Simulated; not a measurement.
# SmCl2, r2SCAN: a self-consistent calculation at fixed positions

Program: an electronic-structure code (development build), plane waves with its own PAW datasets. The cell is a known structure type with other elements put in, at an estimated volume. It was generated, and needn't be a real material.

## Input

Lengths are in Å, energies in eV and positions fractional. Keys for the starting density, mixing and convergence are left out.

```yaml
crystal:
  lattice:
    - [0.0, 3.49366468, 3.49366468]
    - [3.49366468, 0.0, 3.49366468]
    - [3.49366468, 3.49366468, 0.0]
  atoms:
    - { symbol: Sm, position: [0.0, 0.0, 0.0], spin: 6.0 }
    - { symbol: Cl, position: [0.25, 0.25, 0.25] }
    - { symbol: Cl, position: [0.75, 0.75, 0.75] }
kpoints:
  mp_grid: { grid: [5, 5, 5], shift: [0.0, 0.0, 0.0] }
magnetization:
  spin_polarized: true
scf:
  occupations: { method: fermi_dirac }
hamiltonian:
  pseudopotentials: { kind: paw }
  xc: r2scan
basis:
  ecutwfc: 500
```

## Result

- Free energy: -10433.4450 eV per cell, -3477.8150 eV per atom (its zero depends on the PAW datasets)
- Energy extrapolated to zero smearing: -10433.4378 eV per cell
- Valence electrons: 30
- k-points at the start of the run: 10
- Spin: collinear
- Total spin moment of the cell: about 6.0 μB

Electrons near each atom are the smooth valence density's integral over a sphere (radii in Å: Sm 1.40, Cl 1.28). The spheres may overlap, only waves up to 11 Å⁻¹ are summed, and the values aren't ionic charges. The spin moments are the program's own, from other spheres that don't overlap.

| Atom | Electrons | Spin moment, μB |
|---|---|---|
| Sm 1 | 13.72 | 5.89 |
| Cl 2 | 6.27 | -0.02 |
| Cl 3 | 6.27 | -0.02 |

Long-wave Fourier components of the smooth valence density, as the integral over the cell of the density times exp(-iG·r), in electrons:

| h k l | d, Å | Re | Im |
|---|---|---|---|
| 0 0 1 | 4.034 | 11.0 | 0.00 |
| 0 1 0 | 4.034 | 11.0 | 0.00 |
| 1 0 0 | 4.034 | 11.0 | 0.00 |
| 1 1 1 | 4.034 | 11.0 | 0.00 |
| 0 1 1 | 3.494 | 1.45 | 0.00 |
| 1 0 1 | 3.494 | 1.45 | 0.00 |
| 1 1 0 | 3.494 | 1.45 | 0.00 |
| 0 1 -1 | 2.470 | 12.3 | 0.00 |
| 1 0 -1 | 2.470 | 12.3 | 0.00 |
| 1 1 2 | 2.470 | 12.3 | 0.00 |
| 1 2 1 | 2.470 | 12.3 | 0.00 |
| 1 -1 0 | 2.470 | 12.3 | 0.00 |
| 2 1 1 | 2.470 | 12.3 | 0.00 |
| 0 1 2 | 2.107 | 5.80 | 0.00 |

This state isn't known to be the ground state. An open f shell has many self-consistent states, and a run often ends in a higher one.
